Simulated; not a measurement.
# TeClBi, r2SCAN: a self-consistent calculation at fixed positions

Program: an electronic-structure code (development build), plane waves with its own PAW datasets. The cell is a known structure type with other elements put in, then strained and with its atoms displaced. It was generated, and needn't be a real material.

## Input

Lengths are in Å, energies in eV and positions fractional. Keys for the starting density, mixing and convergence are left out.

```yaml
crystal:
  lattice:
    - [4.236085, -0.001607, 0.005792]
    - [-2.119434, 3.673585, -0.000448]
    - [0.009109, 0.004444, 6.652727]
  atoms:
    - { symbol: Te, position: [0.678523, 0.395079, 0.422903] }
    - { symbol: Cl, position: [0.289032, 0.614804, 0.75739] }
    - { symbol: Bi, position: [0.996966, 0.9531, 0.039068] }
kpoints:
  mp_grid: { grid: [5, 5, 3], shift: [0.0, 0.5, 0.0] }
magnetization:
  spin_polarized: false
scf:
  occupations: { method: methfessel_paxton, width: 0.0142 }
  lower_state_search: "off"
hamiltonian:
  pseudopotentials: { kind: paw }
  xc: r2scan
basis:
  ecutwfc: 500
```

## Result

- Free energy: -20489.5275 eV per cell, -6829.8425 eV per atom (its zero depends on the PAW datasets)
- Energy extrapolated to zero smearing: -20489.5274 eV per cell
- Valence electrons: 38
- k-points at the start of the run: 38
- Spin: not polarised

Electrons near each atom are the smooth valence density's integral over a sphere (radii in Å: Te 1.40, Cl 1.28, Bi 1.40). The spheres may overlap, only waves up to 11 Å⁻¹ are summed, and the values aren't ionic charges.

| Atom | Electrons |
|---|---|
| Te 1 | 13.86 |
| Cl 2 | 6.14 |
| Bi 3 | 12.50 |

Long-wave Fourier components of the smooth valence density, as the integral over the cell of the density times exp(-iG·r), in electrons:

| h k l | d, Å | Re | Im |
|---|---|---|---|
| 0 0 1 | 6.653 | 0.12 | -3.66 |
| 0 1 0 | 3.673 | -2.93 | -1.04 |
| 1 -1 0 | 3.671 | 4.73 | -9.23 |
| 1 0 0 | 3.668 | 3.56 | 5.69 |
| 0 0 2 | 3.326 | 9.27 | 4.76 |
| 0 1 1 | 3.217 | 9.73 | 6.68 |
| 1 0 1 | 3.216 | 19.8 | -8.86 |
| 1 -1 1 | 3.216 | 1.03 | 3.71 |
| 0 1 -1 | 3.213 | 19.2 | 8.98 |
| 1 -1 -1 | 3.212 | 18.0 | 9.24 |
| 1 0 -1 | 3.208 | 3.91 | -6.93 |
| 1 0 2 | 2.468 | -1.21 | 0.74 |
| 0 1 2 | 2.467 | 8.21 | -10.7 |
| 1 -1 2 | 2.467 | 10.6 | -12.2 |

This state isn't known to be the ground state.
